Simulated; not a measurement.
# CsSmS2, PBE: a self-consistent calculation at fixed positions

Program: an electronic-structure code (development build), plane waves with its own PAW datasets. The cell is a known structure type with other elements put in, then strained and with its atoms displaced. It was generated, and needn't be a real material.

## Input

Lengths are in Å, energies in eV and positions fractional. Keys for the starting density, mixing and convergence are left out.

```yaml
crystal:
  lattice:
    - [2.127908, 3.71397, 0.006951]
    - [-2.125057, 3.712324, 0.006363]
    - [9.1e-05, -2.46181, 7.65769]
  atoms:
    - { symbol: Cs, position: [0.996249, 0.011489, 0.00552] }
    - { symbol: Sm, position: [0.508271, 0.496411, 0.501941] }
    - { symbol: S, position: [0.234364, 0.245898, 0.705884] }
    - { symbol: S, position: [0.752328, 0.749032, 0.286292] }
kpoints:
  mp_grid: { grid: [5, 5, 3], shift: [0.5, 0.0, 0.0] }
magnetization:
  spin_polarized: false
scf:
  occupations: { method: fermi_dirac }
  lower_state_search: "off"
hamiltonian:
  pseudopotentials: { kind: paw }
  xc: pbe
basis:
  ecutwfc: 420
```

## Result

- Free energy: -15721.5690 eV per cell, -3930.3923 eV per atom (its zero depends on the PAW datasets)
- Energy extrapolated to zero smearing: -15721.1623 eV per cell
- Valence electrons: 37
- k-points at the start of the run: 38
- Spin: not polarised

Electrons near each atom are the smooth valence density's integral over a sphere (radii in Å: Cs 1.40, Sm 1.40, S 1.32). The spheres may overlap, only waves up to 11 Å⁻¹ are summed, and the values aren't ionic charges.

| Atom | Electrons |
|---|---|
| Cs 1 | 6.74 |
| Sm 2 | 13.54 |
| S 3 | 5.30 |
| S 4 | 5.30 |

Long-wave Fourier components of the smooth valence density, as its integral over the cell times exp(-iG·r), in electrons:

| h k l | d, Å | Re | Im |
|---|---|---|---|
| 0 0 1 | 7.662 | -9.47 | -0.16 |
| 0 0 2 | 3.831 | 8.38 | -0.88 |
| 1 1 -1 | 3.664 | -4.58 | 0.16 |
| 1 0 0 | 3.646 | -5.51 | 0.65 |
| 0 1 0 | 3.644 | -5.87 | -0.53 |
| 1 1 0 | 3.537 | 7.06 | -0.89 |
| 1 0 -1 | 3.513 | 7.14 | -0.29 |
| 0 1 -1 | 3.511 | 7.21 | 0.25 |
| 1 1 -2 | 3.114 | 17.4 | 0.06 |
| 1 0 1 | 3.109 | 17.6 | -0.23 |
| 0 1 1 | 3.107 | 17.7 | -0.02 |
| 1 1 1 | 2.894 | -4.00 | 0.26 |
| 1 0 -2 | 2.876 | -3.42 | 0.47 |
| 0 1 -2 | 2.875 | -3.20 | -0.49 |

This state isn't known to be the ground state.
